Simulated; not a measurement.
# Pb3Y, PBEsol: a self-consistent calculation at fixed positions

Program: an electronic-structure code (development build), plane waves with its own PAW datasets. The cell is strained, with displaced atoms. It was generated, and needn't be a real material.

## Input

Lengths are in Å, energies in eV and positions fractional. Keys for the starting density, mixing and convergence are left out.

```yaml
crystal:
  lattice:
    - [4.966164, -0.049515, 0.095543]
    - [-0.049515, 4.94896, -0.035087]
    - [0.095543, -0.035087, 4.830062]
  atoms:
    - { symbol: Pb, position: [0.994678, 0.516205, 0.494058] }
    - { symbol: Pb, position: [0.515023, 0.999835, 0.507706] }
    - { symbol: Pb, position: [0.522491, 0.490885, 0.005709] }
    - { symbol: "Y", position: [0.002497, 0.005815, 0.974115] }
kpoints:
  mp_grid: { grid: [4, 4, 4], shift: [0.0, 0.0, 0.5] }
magnetization:
  spin_polarized: false
scf:
  occupations: { method: fermi_dirac }
  lower_state_search: "off"
hamiltonian:
  pseudopotentials: { kind: paw }
  xc: pbesol
basis:
  ecutwfc: 420
```

## Result

- Free energy: -39061.1506 eV per cell, -9765.2877 eV per atom (its zero depends on the PAW datasets)
- Energy extrapolated to zero smearing: -39061.1117 eV per cell
- Valence electrons: 53
- k-points at the start of the run: 32
- Spin: not polarised

Electrons near each atom are the smooth valence density's integral over a sphere (radii in Å: Pb 1.40, Y 1.40). The spheres may overlap, only waves up to 11 Å⁻¹ are summed, and the values aren't ionic charges.

| Atom | Electrons |
|---|---|
| Pb 1 | 12.04 |
| Pb 2 | 12.04 |
| Pb 3 | 12.03 |
| Y 4 | 8.76 |

Long-wave Fourier components of the smooth valence density, as its integral over the cell times exp(-iG·r), in electrons:

| h k l | d, Å | Re | Im |
|---|---|---|---|
| 1 0 0 | 4.963 | -2.74 | 2.79 |
| 0 1 0 | 4.948 | -2.82 | 0.20 |
| 0 0 1 | 4.827 | -2.98 | 1.01 |
| 1 -1 0 | 3.539 | -2.69 | -1.92 |
| 1 0 1 | 3.529 | -2.63 | 0.61 |
| 0 1 -1 | 3.479 | -2.78 | -3.62 |
| 1 1 0 | 3.470 | -2.61 | 0.37 |
| 0 1 1 | 3.432 | -2.68 | 0.44 |
| 1 0 -1 | 3.395 | -2.67 | -0.50 |
| 1 -1 1 | 2.906 | 26.2 | -0.54 |
| 1 1 1 | 2.841 | 25.8 | -1.50 |
| 1 -1 -1 | 2.804 | 25.3 | -1.44 |
| 1 1 -1 | 2.795 | 25.2 | -2.38 |
| 2 0 0 | 2.481 | 21.5 | -2.47 |

This state isn't known to be the ground state.
